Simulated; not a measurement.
# PrSi2Os2, PBEsol: a self-consistent calculation at fixed positions

Program: an electronic-structure code (development build), plane waves with its own PAW datasets. The cell is strained, with displaced atoms. It was generated, and needn't be a real material.

## Input

Lengths are in Å, energies in eV and positions fractional. Keys for the starting density, mixing and convergence are left out.

```yaml
crystal:
  lattice:
    - [0.002961, 4.183667, -0.0072]
    - [4.16774, 0.002961, -0.015684]
    - [2.103981, 2.101866, -4.950145]
  atoms:
    - { symbol: Pr, position: [0.031471, 0.042564, 0.934702] }
    - { symbol: Si, position: [0.352001, 0.342263, 0.234397] }
    - { symbol: Si, position: [0.609894, 0.614874, 0.806002] }
    - { symbol: Os, position: [0.700737, 0.237889, 0.552457] }
    - { symbol: Os, position: [0.2488, 0.720971, 0.559879] }
kpoints:
  mp_grid: { grid: [5, 5, 4], shift: [0.5, 0.5, 0.5] }
magnetization:
  spin_polarized: false
scf:
  occupations: { method: cold, width: 0.0243 }
hamiltonian:
  pseudopotentials: { kind: paw }
  xc: pbesol
basis:
  ecutwfc: 420
```

## Result

- Free energy: -30587.7468 eV per cell, -6117.5494 eV per atom (its zero depends on the PAW datasets)
- Energy extrapolated to zero smearing: -30587.7474 eV per cell
- Valence electrons: 53
- k-points at the start of the run: 50
- Spin: not polarised

Electrons near each atom are the smooth valence density's integral over a sphere (radii in Å: Pr 1.40, Si 1.40, Os 1.40). The spheres may overlap, only waves up to 11 Å⁻¹ are summed, and the values aren't ionic charges.

| Atom | Electrons |
|---|---|
| Pr 1 | 10.69 |
| Si 2 | 3.69 |
| Si 3 | 4.30 |
| Os 4 | 15.02 |
| Os 5 | 15.06 |

Long-wave Fourier components of the smooth valence density, as the integral over the cell of the density times exp(-iG·r), in electrons:

| h k l | d, Å | Re | Im |
|---|---|---|---|
| 0 0 1 | 4.939 | -14.5 | 12.5 |
| 1 0 1 | 3.857 | 8.03 | 0.87 |
| 0 1 1 | 3.850 | 4.84 | 0.91 |
| 1 0 0 | 3.848 | 1.52 | -2.35 |
| 0 1 0 | 3.829 | 3.68 | -2.48 |
| 1 1 1 | 2.955 | -10.4 | 1.11 |
| 1 -1 0 | 2.950 | -10.0 | -0.17 |
| 0 1 2 | 2.593 | 3.87 | 2.32 |
| 1 0 2 | 2.592 | 1.27 | 4.10 |
| 1 0 -1 | 2.583 | 5.82 | -1.36 |
| 0 1 -1 | 2.574 | 4.97 | -1.99 |
| 1 1 2 | 2.544 | 18.0 | -4.55 |
| 1 -1 -1 | 2.536 | 17.8 | 4.11 |
| 1 -1 1 | 2.530 | 17.5 | -2.72 |

This state isn't known to be the ground state. Spin polarisation was switched off, and a magnetic state may lie much lower.
